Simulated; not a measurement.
# Si6I2Sn4, PBEsol: a self-consistent calculation at fixed positions

Program: an electronic-structure code (development build), plane waves with its own PAW datasets. The cell is a known structure type with other elements put in, at an estimated volume. It was generated, and needn't be a real material.

## Input

Lengths are in Å, energies in eV and positions fractional. Keys for the starting density, mixing and convergence are left out.

```yaml
crystal:
  lattice:
    - [0.0, 4.588, 0.0]
    - [7.086156, -2.294, 0.0]
    - [0.0, 0.0, -9.803688]
  atoms:
    - { symbol: Si, position: [0.2085, 0.417, 0.462] }
    - { symbol: Si, position: [0.7915, 0.583, 0.962] }
    - { symbol: Si, position: [0.2085, 0.417, 0.038] }
    - { symbol: Si, position: [0.7915, 0.583, 0.538] }
    - { symbol: I, position: [0.0167, 0.0334, 0.75] }
    - { symbol: I, position: [0.9833, 0.9666, 0.25] }
    - { symbol: Si, position: [0.2887, 0.5774, 0.75] }
    - { symbol: Si, position: [0.7113, 0.4226, 0.25] }
    - { symbol: Sn, position: [0.362, 0.724, 0.5641] }
    - { symbol: Sn, position: [0.638, 0.276, 0.0641] }
    - { symbol: Sn, position: [0.362, 0.724, 0.9359] }
    - { symbol: Sn, position: [0.638, 0.276, 0.4359] }
kpoints:
  mp_grid: { grid: [4, 3, 2], shift: [0.0, 0.5, 0.5] }
magnetization:
  spin_polarized: false
scf:
  occupations: { method: fermi_dirac, width: 0.1446 }
  lower_state_search: "off"
hamiltonian:
  pseudopotentials: { kind: paw }
  xc: pbesol
basis:
  ecutwfc: 420
```

## Result

- Free energy: -42376.0087 eV per cell, -3531.3341 eV per atom (its zero depends on the PAW datasets)
- Energy extrapolated to zero smearing: -42375.8661 eV per cell
- Valence electrons: 114
- k-points at the start of the run: 7
- Spin: not polarised

Electrons near each atom are the smooth valence density's integral over a sphere (radii in Å: Si 1.40, I 1.40, Sn 1.40). The spheres may overlap, only waves up to 11 Å⁻¹ are summed, and the values aren't ionic charges.

| Atom | Electrons |
|---|---|
| Si 1 | 3.44 |
| Si 2 | 3.44 |
| Si 3 | 3.44 |
| Si 4 | 3.44 |
| I 5 | 15.01 |
| I 6 | 15.01 |
| Si 7 | 3.96 |
| Si 8 | 3.96 |
| Sn 9 | 12.81 |
| Sn 10 | 12.81 |
| Sn 11 | 12.81 |
| Sn 12 | 12.81 |

Long-wave Fourier components of the smooth valence density, as its integral over the cell times exp(-iG·r), in electrons:

| h k l | d, Å | Re | Im |
|---|---|---|---|
| 0 1 0 | 7.086 | 5.37 | 0.00 |
| 0 1 1 | 5.743 | -16.0 | 0.00 |
| 0 1 -1 | 5.743 | 16.0 | 0.00 |
| 0 0 2 | 4.902 | 6.84 | 0.00 |
| 0 1 2 | 4.031 | -31.6 | 0.00 |
| 0 1 -2 | 4.031 | -31.6 | 0.00 |
| 1 0 1 | 3.988 | 16.5 | 0.00 |
| 1 0 -1 | 3.988 | -16.5 | 0.00 |
| 1 -1 1 | 3.988 | -16.5 | 0.00 |
| 1 -1 -1 | 3.988 | 16.5 | 0.00 |
| 0 2 0 | 3.543 | -9.13 | 0.00 |
| 0 2 1 | 3.332 | 17.1 | 0.00 |
| 0 2 -1 | 3.332 | -17.1 | 0.00 |
| 1 1 0 | 3.291 | 49.2 | 0.00 |

This state isn't known to be the ground state.
